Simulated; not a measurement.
# Nb4Si2H8C2, r2SCAN: a self-consistent calculation at fixed positions

Program: an electronic-structure code (development build), plane waves with its own PAW datasets. The cell is a known structure type with other elements put in, at an estimated volume. It was generated, and needn't be a real material.

## Input

Lengths are in Å, energies in eV and positions fractional. Keys for the starting density, mixing and convergence are left out.

```yaml
crystal:
  lattice:
    - [5.420196, 0.0, 0.0]
    - [-2.614683, 5.222312, 0.0]
    - [-0.788272, -2.40678, 6.998181]
  atoms:
    - { symbol: Nb, position: [0.96486, 0.8448, 0.16215] }
    - { symbol: Nb, position: [0.03514, 0.1552, 0.83785] }
    - { symbol: Nb, position: [0.46946, 0.67963, 0.34287] }
    - { symbol: Nb, position: [0.53054, 0.32037, 0.65713] }
    - { symbol: Si, position: [0.78179, 0.62852, 0.30722] }
    - { symbol: Si, position: [0.21821, 0.37148, 0.69278] }
    - { symbol: H, position: [0.944, 0.72, 0.464] }
    - { symbol: H, position: [0.056, 0.28, 0.536] }
    - { symbol: C, position: [0.6746, 0.3026, 0.1909] }
    - { symbol: C, position: [0.3254, 0.6974, 0.8091] }
    - { symbol: H, position: [0.548686, 0.243253, 0.064647] }
    - { symbol: H, position: [0.451314, 0.756747, 0.935353] }
    - { symbol: H, position: [0.572351, 0.192537, 0.266917] }
    - { symbol: H, position: [0.427649, 0.807463, 0.733083] }
    - { symbol: H, position: [0.840411, 0.284307, 0.166392] }
    - { symbol: H, position: [0.159589, 0.715693, 0.833608] }
kpoints:
  mp_grid: { grid: [4, 4, 3], shift: [0.5, 0.0, 0.0] }
magnetization:
  spin_polarized: false
scf:
  occupations: { method: fermi_dirac }
  lower_state_search: "off"
hamiltonian:
  pseudopotentials: { kind: paw }
  xc: r2scan
basis:
  ecutwfc: 500
```

## Result

- Free energy: -20127.3277 eV per cell, -1257.9580 eV per atom (its zero depends on the PAW datasets)
- Energy extrapolated to zero smearing: -20127.1642 eV per cell
- Valence electrons: 76
- k-points at the start of the run: 24
- Spin: not polarised

Electrons near each atom are the smooth valence density's integral over a sphere (radii in Å: Nb 1.40, Si 1.40, H 0.66, C 1.06). The spheres may overlap, only waves up to 11 Å⁻¹ are summed, and the values aren't ionic charges.

| Atom | Electrons |
|---|---|
| Nb 1 | 11.66 |
| Nb 2 | 11.66 |
| Nb 3 | 11.64 |
| Nb 4 | 11.64 |
| Si 5 | 7.13 |
| Si 6 | 7.13 |
| H 7 | 0.87 |
| H 8 | 0.87 |
| C 9 | 5.06 |
| C 10 | 5.06 |
| H 11 | 1.02 |
| H 12 | 1.02 |
| H 13 | 1.02 |
| H 14 | 1.02 |
| H 15 | 1.02 |
| H 16 | 1.02 |

Long-wave Fourier components of the smooth valence density, as its integral over the cell times exp(-iG·r), in electrons:

| h k l | d, Å | Re | Im |
|---|---|---|---|
| 0 0 1 | 6.998 | 0.32 | 0.00 |
| 0 1 0 | 4.938 | -3.22 | 0.00 |
| 0 1 -1 | 4.845 | -12.5 | 0.00 |
| 1 -1 0 | 4.765 | 14.7 | 0.00 |
| 1 0 0 | 4.697 | -2.72 | 0.00 |
| 1 0 -1 | 4.440 | 3.41 | 0.00 |
| 1 -1 1 | 4.060 | -4.38 | 0.00 |
| 1 -1 -1 | 3.828 | 5.15 | 0.00 |
| 0 1 1 | 3.530 | 26.9 | 0.00 |
| 1 0 1 | 3.519 | 24.0 | 0.00 |
| 0 0 2 | 3.499 | -20.1 | 0.00 |
| 0 1 -2 | 3.429 | 10.6 | 0.00 |
| 1 0 -2 | 3.211 | -5.91 | 0.00 |
| 1 1 -1 | 2.946 | -0.23 | 0.00 |

This state isn't known to be the ground state.
